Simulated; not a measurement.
# Cs2Se6Y2Cd2, LDA: a self-consistent calculation at fixed positions

Program: an electronic-structure code (development build), plane waves with its own PAW datasets. The cell is a known structure type with other elements put in, at an estimated volume. It was generated, and needn't be a real material.

## Input

Lengths are in Å, energies in eV and positions fractional. Keys for the starting density, mixing and convergence are left out.

```yaml
crystal:
  lattice:
    - [4.224128, 0.0, 0.0]
    - [2.112064, -8.066178, 0.0]
    - [0.0, 0.0, -11.148051]
  atoms:
    - { symbol: Cs, position: [0.74095, 0.5181, 0.75] }
    - { symbol: Cs, position: [0.25905, 0.4819, 0.25] }
    - { symbol: Se, position: [0.3813, 0.2374, 0.9422] }
    - { symbol: Se, position: [0.6187, 0.7626, 0.4422] }
    - { symbol: Se, position: [0.6187, 0.7626, 0.0578] }
    - { symbol: Se, position: [0.3813, 0.2374, 0.5578] }
    - { symbol: "Y", position: [0.0, 0.0, 0.0] }
    - { symbol: "Y", position: [0.0, 0.0, 0.5] }
    - { symbol: Se, position: [0.05435, 0.8913, 0.75] }
    - { symbol: Se, position: [0.94565, 0.1087, 0.25] }
    - { symbol: Cd, position: [0.45945, 0.0811, 0.75] }
    - { symbol: Cd, position: [0.54055, 0.9189, 0.25] }
kpoints:
  mp_grid: { grid: [5, 3, 2], shift: [0.5, 0.0, 0.5] }
magnetization:
  spin_polarized: false
scf:
  occupations: { method: gaussian, width: 0.0242 }
  lower_state_search: "off"
hamiltonian:
  pseudopotentials: { kind: paw }
  xc: lda
basis:
  ecutwfc: 420
```

## Result

- Free energy: -67052.4385 eV per cell, -5587.7032 eV per atom (its zero depends on the PAW datasets)
- Energy extrapolated to zero smearing: -67052.4385 eV per cell
- Valence electrons: 176
- k-points at the start of the run: 8
- Spin: not polarised

Electrons near each atom are the smooth valence density's integral over a sphere (radii in Å: Cs 1.40, Se 1.40, Y 1.40, Cd 1.40). The spheres may overlap, only waves up to 11 Å⁻¹ are summed, and the values aren't ionic charges.

| Atom | Electrons |
|---|---|
| Cs 1 | 6.68 |
| Cs 2 | 6.68 |
| Se 3 | 15.09 |
| Se 4 | 15.09 |
| Se 5 | 15.09 |
| Se 6 | 15.09 |
| Y 7 | 8.74 |
| Y 8 | 8.74 |
| Se 9 | 15.13 |
| Se 10 | 15.13 |
| Cd 11 | 19.01 |
| Cd 12 | 19.01 |

Long-wave Fourier components of the smooth valence density, as its integral over the cell times exp(-iG·r), in electrons:

| h k l | d, Å | Re | Im |
|---|---|---|---|
| 0 1 0 | 8.066 | 65.2 | 0.00 |
| 0 1 1 | 6.535 | 18.4 | 0.00 |
| 0 1 -1 | 6.535 | -18.4 | 0.00 |
| 0 0 2 | 5.574 | -16.5 | 0.00 |
| 0 1 2 | 4.586 | -20.8 | 0.00 |
| 0 1 -2 | 4.586 | -20.8 | 0.00 |
| 1 0 0 | 4.086 | -31.0 | 0.00 |
| 1 1 0 | 4.086 | -31.0 | 0.00 |
| 0 2 0 | 4.033 | -6.12 | 0.00 |
| 1 0 1 | 3.837 | 19.4 | 0.00 |
| 1 0 -1 | 3.837 | -19.4 | 0.00 |
| 1 1 1 | 3.837 | -19.4 | 0.00 |
| 1 1 -1 | 3.837 | 19.4 | 0.00 |
| 0 2 1 | 3.792 | 6.44 | 0.00 |

This state isn't known to be the ground state.
